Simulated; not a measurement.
# RbHgN3O5, PBE: a self-consistent calculation at fixed positions

Program: an electronic-structure code (development build), plane waves with its own PAW datasets. The cell is a crystal's, with a point defect. It was generated, and needn't be a real material.

## Input

Lengths are in Å, energies in eV and positions fractional. Keys for the starting density, mixing and convergence are left out.

```yaml
crystal:
  lattice:
    - [5.457443, -0.083613, 0.059837]
    - [-0.083613, 5.491814, 0.118543]
    - [0.059837, 0.118543, 5.500451]
  atoms:
    - { symbol: Rb, position: [0.004166, 0.002115, 0.987602] }
    - { symbol: Hg, position: [0.49243, 0.497, 0.486229] }
    - { symbol: "N", position: [0.007498, 0.500993, 0.504207] }
    - { symbol: "N", position: [0.512829, 0.007064, 0.510734] }
    - { symbol: "N", position: [0.509556, 0.500535, 0.99338] }
    - { symbol: O, position: [0.009204, 0.24341, 0.476432] }
    - { symbol: O, position: [0.002998, 0.743031, 0.501444] }
    - { symbol: O, position: [0.506349, 0.014402, 0.229273] }
    - { symbol: O, position: [0.525332, 0.993601, 0.768689] }
    - { symbol: O, position: [0.771042, 0.495531, 0.000486] }
kpoints:
  mp_grid: { grid: [4, 4, 4], shift: [0.0, 0.5, 0.5] }
magnetization:
  spin_polarized: false
scf:
  occupations: { method: methfessel_paxton, width: 0.0212 }
  lower_state_search: "off"
hamiltonian:
  pseudopotentials: { kind: paw }
  xc: pbe
total_charge: -1
basis:
  ecutwfc: 420
```

## Result

- Free energy: -21045.2945 eV per cell, -2104.5295 eV per atom (its zero depends on the PAW datasets)
- Energy extrapolated to zero smearing: -21045.2946 eV per cell
- Valence electrons: 75
- k-points at the start of the run: 32
- Spin: not polarised

Electrons near each atom are the smooth valence density's integral over a sphere (radii in Å: Rb 1.40, Hg 1.40, N 1.02, O 0.95). The spheres may overlap, only waves up to 11 Å⁻¹ are summed, and the values aren't ionic charges.

| Atom | Electrons |
|---|---|
| Rb 1 | 7.48 |
| Hg 2 | 18.51 |
| N 3 | 5.24 |
| N 4 | 4.85 |
| N 5 | 4.63 |
| O 6 | 5.55 |
| O 7 | 5.70 |
| O 8 | 5.44 |
| O 9 | 5.57 |
| O 10 | 5.61 |

Long-wave Fourier components of the smooth valence density, as its integral over the cell times exp(-iG·r), in electrons:

| h k l | d, Å | Re | Im |
|---|---|---|---|
| 0 0 1 | 5.495 | -18.5 | -1.14 |
| 0 1 0 | 5.486 | -9.20 | -1.04 |
| 1 0 0 | 5.455 | -14.1 | 5.52 |
| 0 1 1 | 3.970 | 11.4 | 1.76 |
| 1 -1 0 | 3.930 | 6.35 | -3.72 |
| 1 0 1 | 3.916 | 5.39 | 6.97 |
| 1 0 -1 | 3.828 | 6.62 | 5.25 |
| 1 1 0 | 3.809 | 6.01 | -2.52 |
| 0 1 -1 | 3.800 | 13.9 | -1.38 |
| 1 -1 -1 | 3.219 | -0.34 | -4.22 |
| 1 1 1 | 3.201 | -0.78 | -7.19 |
| 1 -1 1 | 3.175 | -1.17 | -6.12 |
| 1 1 -1 | 3.065 | 0.33 | -5.07 |
| 0 0 2 | 2.748 | 27.7 | 3.19 |

This state isn't known to be the ground state.
